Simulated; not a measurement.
# Cs2MoCl6, r2SCAN: a self-consistent calculation at fixed positions

Program: an electronic-structure code (development build), plane waves with its own PAW datasets. The cell is strained, with displaced atoms. It was generated, and needn't be a real material.

## Input

Lengths are in Å, energies in eV and positions fractional. Keys for the starting density, mixing and convergence are left out.

```yaml
crystal:
  lattice:
    - [-0.109214, 5.292241, 5.484425]
    - [5.197598, 0.04096, 5.334251]
    - [5.080925, 5.025394, 0.157633]
  atoms:
    - { symbol: Cs, position: [0.249739, 0.309352, 0.238718] }
    - { symbol: Cs, position: [0.739076, 0.763822, 0.716971] }
    - { symbol: Mo, position: [0.048207, 0.977895, 0.998876] }
    - { symbol: Cl, position: [0.223309, 0.774463, 0.23931] }
    - { symbol: Cl, position: [0.271975, 0.737919, 0.800606] }
    - { symbol: Cl, position: [0.771701, 0.212221, 0.764062] }
    - { symbol: Cl, position: [0.814539, 0.182435, 0.239582] }
    - { symbol: Cl, position: [0.249521, 0.222089, 0.805336] }
    - { symbol: Cl, position: [0.7582, 0.797932, 0.216026] }
kpoints:
  mp_grid: { grid: [3, 3, 3], shift: [0.0, 0.0, 0.5] }
magnetization:
  spin_polarized: false
scf:
  occupations: { method: fermi_dirac }
  lower_state_search: "off"
hamiltonian:
  pseudopotentials: { kind: paw }
  xc: r2scan
basis:
  ecutwfc: 500
```

## Result

- Free energy: -22854.2511 eV per cell, -2539.3612 eV per atom (its zero depends on the PAW datasets)
- Energy extrapolated to zero smearing: -22854.0744 eV per cell
- Valence electrons: 74
- k-points at the start of the run: 14
- Spin: not polarised

Electrons near each atom are the smooth valence density's integral over a sphere (radii in Å: Cs 1.40, Mo 1.40, Cl 1.28). The spheres may overlap, only waves up to 11 Å⁻¹ are summed, and the values aren't ionic charges.

| Atom | Electrons |
|---|---|
| Cs 1 | 6.69 |
| Cs 2 | 6.69 |
| Mo 3 | 12.73 |
| Cl 4 | 6.40 |
| Cl 5 | 6.31 |
| Cl 6 | 6.19 |
| Cl 7 | 6.30 |
| Cl 8 | 6.24 |
| Cl 9 | 6.21 |

Long-wave Fourier components of the smooth valence density, as the integral over the cell of the density times exp(-iG·r), in electrons:

| h k l | d, Å | Re | Im |
|---|---|---|---|
| 1 0 0 | 6.229 | 14.5 | -3.67 |
| 1 1 1 | 6.053 | 17.6 | -2.19 |
| 0 1 0 | 5.997 | 16.8 | 2.36 |
| 0 0 1 | 5.815 | 17.0 | -0.52 |
| 1 1 0 | 5.324 | 11.0 | 1.85 |
| 0 1 1 | 5.190 | 11.2 | 0.27 |
| 1 0 1 | 5.128 | 9.07 | -10.6 |
| 2 1 1 | 3.807 | 6.90 | -6.98 |
| 1 -1 0 | 3.730 | 9.32 | 3.15 |
| 1 2 1 | 3.723 | 8.67 | -0.56 |
| 1 0 -1 | 3.710 | 9.01 | -2.57 |
| 0 1 -1 | 3.589 | 8.45 | 1.00 |
| 1 1 2 | 3.571 | 8.25 | -0.75 |
| 2 1 0 | 3.256 | 8.04 | -3.83 |

This state isn't known to be the ground state.
